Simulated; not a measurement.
# Ba2YbTaO6, PBE: a self-consistent calculation at fixed positions

Program: an electronic-structure code (development build), plane waves with its own PAW datasets. The cell is a slab in vacuum. It was generated, and needn't be a real material.

## Input

Lengths are in Å, energies in eV and positions fractional. Keys for the starting density, mixing and convergence are left out.

```yaml
crystal:
  lattice:
    - [6.033459, 0.0, 0.0]
    - [2.760266, 4.934034, 0.0]
    - [0.0, 0.0, 16.045038]
  atoms:
    - { symbol: Ba, position: [0.419186, 0.483956, 0.193513] }
    - { symbol: Ba, position: [0.796028, 0.787847, 0.039028] }
    - { symbol: Yb, position: [0.735512, 0.861179, 0.278448] }
    - { symbol: Ta, position: [0.112583, 0.15486, 0.127494] }
    - { symbol: O, position: [0.935362, 0.499343, 0.189124] }
    - { symbol: O, position: [0.400947, 0.003105, 0.197064] }
    - { symbol: O, position: [0.27622, 0.818862, 0.042277] }
    - { symbol: O, position: [0.801445, 0.299643, 0.044073] }
    - { symbol: O, position: [0.274657, 0.297256, 0.041436] }
    - { symbol: O, position: [0.931673, 0.035765, 0.201623] }
kpoints:
  mp_grid: { grid: [4, 4, 1], shift: [0.5, 0.5, 0.0] }
magnetization:
  spin_polarized: false
scf:
  occupations: { method: fermi_dirac }
  lower_state_search: "off"
hamiltonian:
  pseudopotentials: { kind: paw }
  xc: pbe
basis:
  ecutwfc: 420
```

## Result

- Free energy: -39038.1699 eV per cell, -3903.8170 eV per atom (its zero depends on the PAW datasets)
- Energy extrapolated to zero smearing: -39038.0313 eV per cell
- Valence electrons: 93
- k-points at the start of the run: 8
- Spin: not polarised

Electrons near each atom are the smooth valence density's integral over a sphere (radii in Å: Ba 1.40, Yb 1.40, Ta 1.40, O 0.95). The spheres may overlap, only waves up to 11 Å⁻¹ are summed, and the values aren't ionic charges.

| Atom | Electrons |
|---|---|
| Ba 1 | 7.37 |
| Ba 2 | 7.33 |
| Yb 3 | 22.18 |
| Ta 4 | 11.86 |
| O 5 | 5.70 |
| O 6 | 5.77 |
| O 7 | 5.46 |
| O 8 | 5.51 |
| O 9 | 5.51 |
| O 10 | 5.71 |

Long-wave Fourier components of the smooth valence density, as the integral over the cell of the density times exp(-iG·r), in electrons:

| h k l | d, Å | Re | Im |
|---|---|---|---|
| 0 0 1 | 16.045 | 40.7 | -65.0 |
| 0 0 2 | 8.023 | -18.7 | -33.2 |
| 0 0 3 | 5.348 | -0.28 | 6.71 |
| 1 0 0 | 5.266 | 7.44 | 12.6 |
| 1 1 0 | 5.028 | -18.0 | 0.59 |
| 1 0 1 | 5.003 | 20.9 | -12.2 |
| 1 0 -1 | 5.003 | -6.74 | -4.12 |
| 0 1 0 | 4.934 | 17.9 | 5.99 |
| 1 1 1 | 4.798 | 4.64 | 6.67 |
| 1 1 -1 | 4.798 | -2.61 | -25.8 |
| 0 1 1 | 4.716 | 8.57 | -24.3 |
| 0 1 -1 | 4.716 | -6.70 | 7.75 |
| 1 0 2 | 4.402 | -11.1 | -25.4 |
| 1 0 -2 | 4.402 | 15.9 | -8.45 |

This state isn't known to be the ground state.
